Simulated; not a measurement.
# C3H8, r2SCAN: a self-consistent calculation at fixed positions

Program: an electronic-structure code (development build), plane waves with its own PAW datasets. The system is an isolated atom, molecule or cluster in a periodic box.

## Input

Lengths are in Å, energies in eV and positions fractional. Keys for the starting density, mixing and convergence are left out.

```yaml
crystal:
  lattice:
    - [13.166866, 0.0, 0.0]
    - [0.0, 12.619939, 0.0]
    - [0.0, 0.0, 11.796067]
  atoms:
    - { symbol: C, position: [0.512948563, 0.547781795, 0.488523162] }
    - { symbol: C, position: [0.396973327, 0.548555871, 0.484045471] }
    - { symbol: C, position: [0.549776155, 0.437179565, 0.518117412] }
    - { symbol: H, position: [0.544858191, 0.574145192, 0.412182778] }
    - { symbol: H, position: [0.536710839, 0.601853613, 0.555224597] }
    - { symbol: H, position: [0.375952685, 0.614725883, 0.442235691] }
    - { symbol: H, position: [0.375005827, 0.480596714, 0.438735783] }
    - { symbol: H, position: [0.369270558, 0.548308614, 0.567117017] }
    - { symbol: H, position: [0.543763921, 0.385274117, 0.445830435] }
    - { symbol: H, position: [0.630729442, 0.440717466, 0.544602761] }
    - { symbol: H, position: [0.506334262, 0.406428847, 0.587817222] }
kpoints:
  mp_grid: { grid: [1, 1, 1], shift: [0.0, 0.0, 0.0] }
magnetization:
  spin_polarized: false
scf:
  occupations: { method: fermi_dirac }
  lower_state_search: "off"
hamiltonian:
  pseudopotentials: { kind: paw }
  xc: r2scan
basis:
  ecutwfc: 500
```

## Result

- Free energy: -884.3936 eV per cell, -80.3994 eV per atom (its zero depends on the PAW datasets)
- Energy extrapolated to zero smearing: -884.3936 eV per cell
- Valence electrons: 20
- k-points at the start of the run: 1
- Spin: not polarised

Electrons near each atom are the smooth valence density's integral over a sphere (radii in Å: C 1.06, H 0.66). The spheres may overlap, only waves up to 11 Å⁻¹ are summed, and the values aren't ionic charges.

| Atom | Electrons |
|---|---|
| C 1 | 4.73 |
| C 2 | 4.83 |
| C 3 | 4.66 |
| H 4 | 0.95 |
| H 5 | 0.90 |
| H 6 | 0.99 |
| H 7 | 0.93 |
| H 8 | 0.94 |
| H 9 | 0.90 |
| H 10 | 0.86 |
| H 11 | 0.90 |

Long-wave Fourier components of the smooth valence density, as its integral over the cell times exp(-iG·r), in electrons:

| h k l | d, Å | Re | Im |
|---|---|---|---|
| 1 0 0 | 13.167 | -17.2 | -1.41 |
| 0 1 0 | 12.620 | -17.7 | 1.11 |
| 0 0 1 | 11.796 | -18.7 | -0.26 |
| 1 1 0 | 9.111 | 17.0 | 0.58 |
| 1 -1 0 | 9.111 | 13.4 | 2.15 |
| 1 0 1 | 8.786 | 15.5 | 1.49 |
| 1 0 -1 | 8.786 | 16.7 | 1.14 |
| 0 1 1 | 8.618 | 17.2 | -0.82 |
| 0 1 -1 | 8.618 | 16.0 | -1.28 |
| 1 1 1 | 7.211 | -16.0 | -0.69 |
| 1 1 -1 | 7.211 | -16.0 | -0.35 |
| 1 -1 1 | 7.211 | -11.5 | -2.18 |
| 1 -1 -1 | 7.211 | -13.6 | -1.87 |
| 2 0 0 | 6.583 | 10.6 | 1.12 |

This state isn't known to be the ground state.
